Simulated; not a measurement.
# Br2N2Hf2, PBE: a self-consistent calculation at fixed positions

Program: an electronic-structure code (development build), plane waves with its own PAW datasets. The cell is strained, with displaced atoms. It was generated, and needn't be a real material.

## Input

Lengths are in Å, energies in eV and positions fractional. Keys for the starting density, mixing and convergence are left out.

```yaml
crystal:
  lattice:
    - [4.235469, 0.050725, -0.037711]
    - [0.043879, 3.554541, -0.042289]
    - [-0.079187, -0.102656, 8.833078]
  atoms:
    - { symbol: Br, position: [0.254449, 0.275736, 0.344153] }
    - { symbol: Br, position: [0.728243, 0.73409, 0.65815] }
    - { symbol: "N", position: [0.238533, 0.252517, 0.95583] }
    - { symbol: "N", position: [0.754027, 0.744614, 0.038987] }
    - { symbol: Hf, position: [0.226762, 0.741732, 0.094719] }
    - { symbol: Hf, position: [0.739471, 0.255804, 0.894026] }
kpoints:
  mp_grid: { grid: [4, 5, 2], shift: [0.5, 0.0, 0.0] }
magnetization:
  spin_polarized: false
scf:
  occupations: { method: fermi_dirac }
  lower_state_search: "off"
hamiltonian:
  pseudopotentials: { kind: paw }
  xc: pbe
basis:
  ecutwfc: 420
```

## Result

- Free energy: -37786.7492 eV per cell, -6297.7915 eV per atom (its zero depends on the PAW datasets)
- Energy extrapolated to zero smearing: -37786.7492 eV per cell
- Valence electrons: 76
- k-points at the start of the run: 20
- Spin: not polarised

Electrons near each atom are the smooth valence density's integral over a sphere (radii in Å: Br 1.40, N 1.02, Hf 1.40). The spheres may overlap, only waves up to 11 Å⁻¹ are summed, and the values aren't ionic charges.

| Atom | Electrons |
|---|---|
| Br 1 | 6.09 |
| Br 2 | 6.12 |
| N 3 | 5.01 |
| N 4 | 5.01 |
| Hf 5 | 24.16 |
| Hf 6 | 24.10 |

Long-wave Fourier components of the smooth valence density, as its integral over the cell times exp(-iG·r), in electrons:

| h k l | d, Å | Re | Im |
|---|---|---|---|
| 0 0 1 | 8.830 | 41.8 | 1.57 |
| 0 0 2 | 4.415 | 16.6 | 1.25 |
| 1 0 0 | 4.234 | 1.34 | 0.14 |
| 1 0 -1 | 3.844 | 29.9 | 2.17 |
| 1 0 1 | 3.792 | -25.5 | -3.28 |
| 0 1 0 | 3.553 | -2.88 | 0.02 |
| 0 1 -1 | 3.323 | -18.9 | 0.51 |
| 0 1 1 | 3.270 | 16.8 | 1.12 |
| 1 0 -2 | 3.083 | 25.5 | 0.86 |
| 1 0 2 | 3.030 | -23.0 | -5.35 |
| 0 0 3 | 2.943 | -0.20 | -1.03 |
| 0 1 -2 | 2.800 | -39.6 | 2.16 |
| 1 1 0 | 2.755 | 21.1 | 3.39 |
| 0 1 2 | 2.737 | 38.1 | 2.32 |

This state isn't known to be the ground state.
